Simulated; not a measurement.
# O4Sr2Ru, a composed functional: a self-consistent calculation at fixed positions

Program: an electronic-structure code (development build), plane waves with its own PAW datasets. The cell matches entry 1526905 of the Crystallography Open Database, at 1.014 times its volume per atom.

## Input

Lengths are in Å, energies in eV and positions fractional. Keys for the starting density, mixing and convergence are left out.

```yaml
crystal:
  lattice:
    - [0.0, 3.904322, 0.0]
    - [3.904322, 0.0, 0.0]
    - [1.952161, 1.952161, -6.402547]
  atoms:
    - { symbol: O, position: [0.0, 0.5, 0.0] }
    - { symbol: O, position: [0.5, 0.0, 0.0] }
    - { symbol: Sr, position: [0.3538, 0.3538, 0.2924] }
    - { symbol: Sr, position: [0.6462, 0.6462, 0.7076] }
    - { symbol: Ru, position: [0.0, 0.0, 0.0] }
    - { symbol: O, position: [0.1625, 0.1625, 0.675] }
    - { symbol: O, position: [0.8375, 0.8375, 0.325] }
kpoints:
  mp_grid: { grid: [3, 3, 2], shift: [0, 0, 0] }
magnetization:
  spin_polarized: false
scf:
  occupations: { method: gaussian, width: 0.0527 }
hamiltonian:
  pseudopotentials: { kind: paw }
  xc:
    exchange: hjs_pbesol
    correlation: pbesol
    exx: { coeff: 0.201, omega: 0.163 }
basis:
  ecutwfc: 420
```

## Result

The hybrid ran on the mesh above. Its free energy and density were then corrected to a 5×5×3 mesh, by adding the change that a PBEsol run showed between the two meshes.

- Free energy: -15097.2646 eV per cell, -2156.7521 eV per atom (its zero depends on the PAW datasets)
- Valence electrons: 60
- k-points at the start of the run: 8
- Spin: not polarised

Electrons near each atom are the smooth valence density's integral over a sphere (radii in Å: O 0.95, Sr 1.40, Ru 1.40). The spheres may overlap, only waves up to 11 Å⁻¹ are summed, and the values aren't ionic charges.

| Atom | Electrons |
|---|---|
| O 1 | 5.75 |
| O 2 | 5.75 |
| Sr 3 | 8.06 |
| Sr 4 | 8.06 |
| Ru 5 | 15.76 |
| O 6 | 5.63 |
| O 7 | 5.63 |

Long-wave Fourier components of the smooth valence density, as its integral over the cell times exp(-iG·r), in electrons:

| h k l | d, Å | Re | Im |
|---|---|---|---|
| 0 0 1 | 6.402 | 15.9 | 0.00 |
| 0 1 0 | 3.735 | 9.41 | 0.00 |
| 0 1 1 | 3.735 | 9.41 | 0.00 |
| 1 0 0 | 3.735 | 9.41 | 0.00 |
| 1 0 1 | 3.735 | 9.41 | 0.00 |
| 0 0 2 | 3.201 | 5.01 | 0.00 |
| 0 1 2 | 2.881 | 8.43 | 0.00 |
| 0 1 -1 | 2.881 | 8.43 | 0.00 |
| 1 0 2 | 2.881 | 8.43 | 0.00 |
| 1 0 -1 | 2.881 | 8.43 | 0.00 |
| 1 1 1 | 2.761 | 17.2 | 0.00 |
| 1 -1 0 | 2.761 | 17.3 | 0.00 |
| 1 1 0 | 2.535 | -5.54 | 0.00 |
| 1 1 2 | 2.535 | -5.54 | 0.00 |

This state isn't known to be the ground state.
